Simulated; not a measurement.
# Nb2Zn2Sn2, a composed functional: a self-consistent calculation at fixed positions

Program: an electronic-structure code (development build), plane waves with its own PAW datasets. The cell is a known structure type with other elements put in, at an estimated volume. It was generated, and needn't be a real material.

## Input

Lengths are in Å, energies in eV and positions fractional. Keys for the starting density, mixing and convergence are left out.

```yaml
crystal:
  lattice:
    - [4.369497, 0.0, 0.0]
    - [-2.184749, 3.784097, 0.0]
    - [0.0, 0.0, 7.160156]
  atoms:
    - { symbol: Nb, position: [0.0, 0.0, 0.247] }
    - { symbol: Nb, position: [0.0, 0.0, 0.747] }
    - { symbol: Zn, position: [0.3333, 0.6667, 0.0518] }
    - { symbol: Zn, position: [0.6666, 0.3333, 0.5518] }
    - { symbol: Sn, position: [0.3333, 0.6667, 0.467] }
    - { symbol: Sn, position: [0.6666, 0.3333, 0.967] }
kpoints:
  mp_grid: { grid: [3, 3, 2], shift: [0, 0, 0] }
magnetization:
  spin_polarized: false
scf:
  occupations: { method: fermi_dirac }
hamiltonian:
  pseudopotentials: { kind: paw }
  xc: { preset: r2scan0, exx: 0.158 }
basis:
  ecutwfc: 500
```

## Result

The hybrid ran on the mesh above. Its free energy and density were then corrected to a 5×5×3 mesh, by adding the change that an r2SCAN run showed between the two meshes.

- Free energy: -27850.5707 eV per cell, -4641.7618 eV per atom (its zero depends on the PAW datasets)
- Valence electrons: 78
- k-points at the start of the run: 8
- Spin: not polarised

Electrons near each atom are the smooth valence density's integral over a sphere (radii in Å: Nb 1.40, Zn 1.40, Sn 1.40). The spheres may overlap, only waves up to 11 Å⁻¹ are summed, and the values aren't ionic charges.

| Atom | Electrons |
|---|---|
| Nb 1 | 11.08 |
| Nb 2 | 11.08 |
| Zn 3 | 11.50 |
| Zn 4 | 11.50 |
| Sn 5 | 12.44 |
| Sn 6 | 12.44 |

Long-wave Fourier components of the smooth valence density, as its integral over the cell times exp(-iG·r), in electrons:

| h k l | d, Å | Re | Im |
|---|---|---|---|
| 0 1 0 | 3.784 | -2.37 | 0.00 |
| 1 0 0 | 3.784 | -2.38 | -0.01 |
| 1 -1 0 | 3.784 | -2.38 | -0.01 |
| 0 0 2 | 3.580 | 15.8 | -4.26 |
| 0 1 1 | 3.346 | 8.15 | -0.41 |
| 0 1 -1 | 3.346 | -8.15 | -0.41 |
| 1 0 1 | 3.346 | -8.14 | 0.41 |
| 1 0 -1 | 3.346 | 8.14 | 0.42 |
| 1 -1 1 | 3.346 | 8.14 | -0.41 |
| 1 -1 -1 | 3.346 | -8.14 | -0.42 |
| 0 1 2 | 2.601 | -23.8 | 1.42 |
| 0 1 -2 | 2.601 | -23.8 | -1.42 |
| 1 0 2 | 2.601 | -23.8 | 1.42 |
| 1 0 -2 | 2.601 | -23.8 | -1.42 |

This state isn't known to be the ground state.
